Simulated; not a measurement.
# La3BN, RPBE: a self-consistent calculation at fixed positions

Program: an electronic-structure code (development build), plane waves with its own PAW datasets. The cell is a known structure type with other elements put in, then strained and with its atoms displaced. It was generated, and needn't be a real material.

## Input

Lengths are in Å, energies in eV and positions fractional. Keys for the starting density, mixing and convergence are left out.

```yaml
crystal:
  lattice:
    - [4.835028, 0.029006, -0.018264]
    - [0.029006, 4.847932, -0.00823]
    - [-0.018264, -0.00823, 4.930672]
  atoms:
    - { symbol: La, position: [0.503011, 0.478943, 0.997596] }
    - { symbol: La, position: [0.015322, 0.497114, 0.498652] }
    - { symbol: La, position: [0.487159, 0.002355, 0.491629] }
    - { symbol: B, position: [0.01456, 0.002024, 0.990624] }
    - { symbol: "N", position: [0.51337, 0.48104, 0.508773] }
kpoints:
  mp_grid: { grid: [4, 4, 4], shift: [0.0, 0.5, 0.5] }
magnetization:
  spin_polarized: false
scf:
  occupations: { method: gaussian, width: 0.0263 }
  lower_state_search: "off"
hamiltonian:
  pseudopotentials: { kind: paw }
  xc: rpbe
basis:
  ecutwfc: 420
```

## Result

- Free energy: -19322.4311 eV per cell, -3864.4862 eV per atom (its zero depends on the PAW datasets)
- Energy extrapolated to zero smearing: -19322.4311 eV per cell
- Valence electrons: 41
- k-points at the start of the run: 32
- Spin: not polarised

Electrons near each atom are the smooth valence density's integral over a sphere (radii in Å: La 1.40, B 1.15, N 1.02). The spheres may overlap, only waves up to 11 Å⁻¹ are summed, and the values aren't ionic charges.

| Atom | Electrons |
|---|---|
| La 1 | 8.36 |
| La 2 | 8.39 |
| La 3 | 8.40 |
| B 4 | 2.14 |
| N 5 | 4.98 |

Long-wave Fourier components of the smooth valence density, as its integral over the cell times exp(-iG·r), in electrons:

| h k l | d, Å | Re | Im |
|---|---|---|---|
| 0 0 1 | 4.931 | -9.35 | 0.06 |
| 0 1 0 | 4.848 | -9.17 | -1.76 |
| 1 0 0 | 4.835 | -9.26 | -0.99 |
| 1 0 -1 | 3.465 | 0.63 | 0.47 |
| 0 1 -1 | 3.462 | 0.60 | 0.37 |
| 0 1 1 | 3.451 | 0.67 | -0.45 |
| 1 1 0 | 3.444 | 0.59 | 0.59 |
| 1 0 1 | 3.439 | 0.57 | 0.52 |
| 1 -1 0 | 3.403 | 0.55 | -1.54 |
| 1 1 -1 | 2.833 | 8.60 | -0.42 |
| 1 1 1 | 2.813 | 8.43 | 0.62 |
| 1 -1 -1 | 2.804 | 8.37 | -0.53 |
| 1 -1 1 | 2.797 | 8.39 | 0.49 |
| 0 0 2 | 2.465 | 11.7 | 0.17 |

This state isn't known to be the ground state.
